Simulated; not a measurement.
# Sb5O10, PBEsol: a self-consistent calculation at fixed positions

Program: an electronic-structure code (development build), plane waves with its own PAW datasets. The cell is a slab in vacuum. It was generated, and needn't be a real material.

## Input

Lengths are in Å, energies in eV and positions fractional. Keys for the starting density, mixing and convergence are left out.

```yaml
crystal:
  lattice:
    - [9.291114, 0.0, 0.0]
    - [-0.928062, -3.989972, 0.0]
    - [0.0, 0.0, 19.657048]
  atoms:
    - { symbol: Sb, position: [0.672559, 0.270711, 0.059635] }
    - { symbol: Sb, position: [0.301008, 0.577535, 0.12722] }
    - { symbol: Sb, position: [0.93951, 0.894409, 0.198926] }
    - { symbol: Sb, position: [0.567032, 0.190198, 0.262439] }
    - { symbol: Sb, position: [0.19033, 0.495711, 0.336334] }
    - { symbol: O, position: [0.199185, 0.53816, 0.008352] }
    - { symbol: O, position: [0.836753, 0.83416, 0.077987] }
    - { symbol: O, position: [0.461323, 0.161331, 0.149019] }
    - { symbol: O, position: [0.081393, 0.464653, 0.215035] }
    - { symbol: O, position: [0.720918, 0.789811, 0.282481] }
    - { symbol: O, position: [0.515053, 0.688112, 0.043872] }
    - { symbol: O, position: [0.153022, 0.016446, 0.108961] }
    - { symbol: O, position: [0.778861, 0.29053, 0.180015] }
    - { symbol: O, position: [0.406556, 0.619179, 0.249783] }
    - { symbol: O, position: [0.040408, 0.938177, 0.31996] }
kpoints:
  mp_grid: { grid: [2, 5, 1], shift: [0.5, 0.5, 0.0] }
magnetization:
  spin_polarized: false
scf:
  occupations: { method: fermi_dirac }
  lower_state_search: "off"
hamiltonian:
  pseudopotentials: { kind: paw }
  xc: pbesol
basis:
  ecutwfc: 420
```

## Result

- Free energy: -37623.6529 eV per cell, -2508.2435 eV per atom (its zero depends on the PAW datasets)
- Energy extrapolated to zero smearing: -37623.3761 eV per cell
- Valence electrons: 135
- k-points at the start of the run: 5
- Spin: not polarised

Electrons near each atom are the smooth valence density's integral over a sphere (radii in Å: Sb 1.40, O 0.95). The spheres may overlap, only waves up to 11 Å⁻¹ are summed, and the values aren't ionic charges.

| Atom | Electrons |
|---|---|
| Sb 1 | 12.52 |
| Sb 2 | 12.50 |
| Sb 3 | 12.52 |
| Sb 4 | 12.60 |
| Sb 5 | 12.60 |
| O 6 | 5.14 |
| O 7 | 5.32 |
| O 8 | 5.41 |
| O 9 | 5.41 |
| O 10 | 5.36 |
| O 11 | 5.34 |
| O 12 | 5.31 |
| O 13 | 5.40 |
| O 14 | 5.40 |
| O 15 | 5.36 |

Long-wave Fourier components of the smooth valence density, as its integral over the cell times exp(-iG·r), in electrons:

| h k l | d, Å | Re | Im |
|---|---|---|---|
| 0 0 1 | 19.657 | 45.3 | -98.9 |
| 0 0 2 | 9.829 | -32.3 | -37.4 |
| 1 0 0 | 9.050 | -2.81 | -5.17 |
| 1 0 1 | 8.220 | -12.6 | 4.65 |
| 1 0 -1 | 8.220 | -5.33 | 6.87 |
| 1 0 2 | 6.657 | 1.59 | 7.11 |
| 1 0 -2 | 6.657 | -14.5 | -6.46 |
| 0 0 3 | 6.552 | 3.31 | -0.94 |
| 1 0 3 | 5.307 | -10.6 | -0.70 |
| 1 0 -3 | 5.307 | 2.05 | -6.32 |
| 0 0 4 | 4.914 | 3.88 | -22.9 |
| 2 0 0 | 4.525 | -6.95 | -15.0 |
| 2 0 1 | 4.410 | -15.7 | 0.52 |
| 2 0 -1 | 4.410 | -0.68 | 3.63 |

This state isn't known to be the ground state.
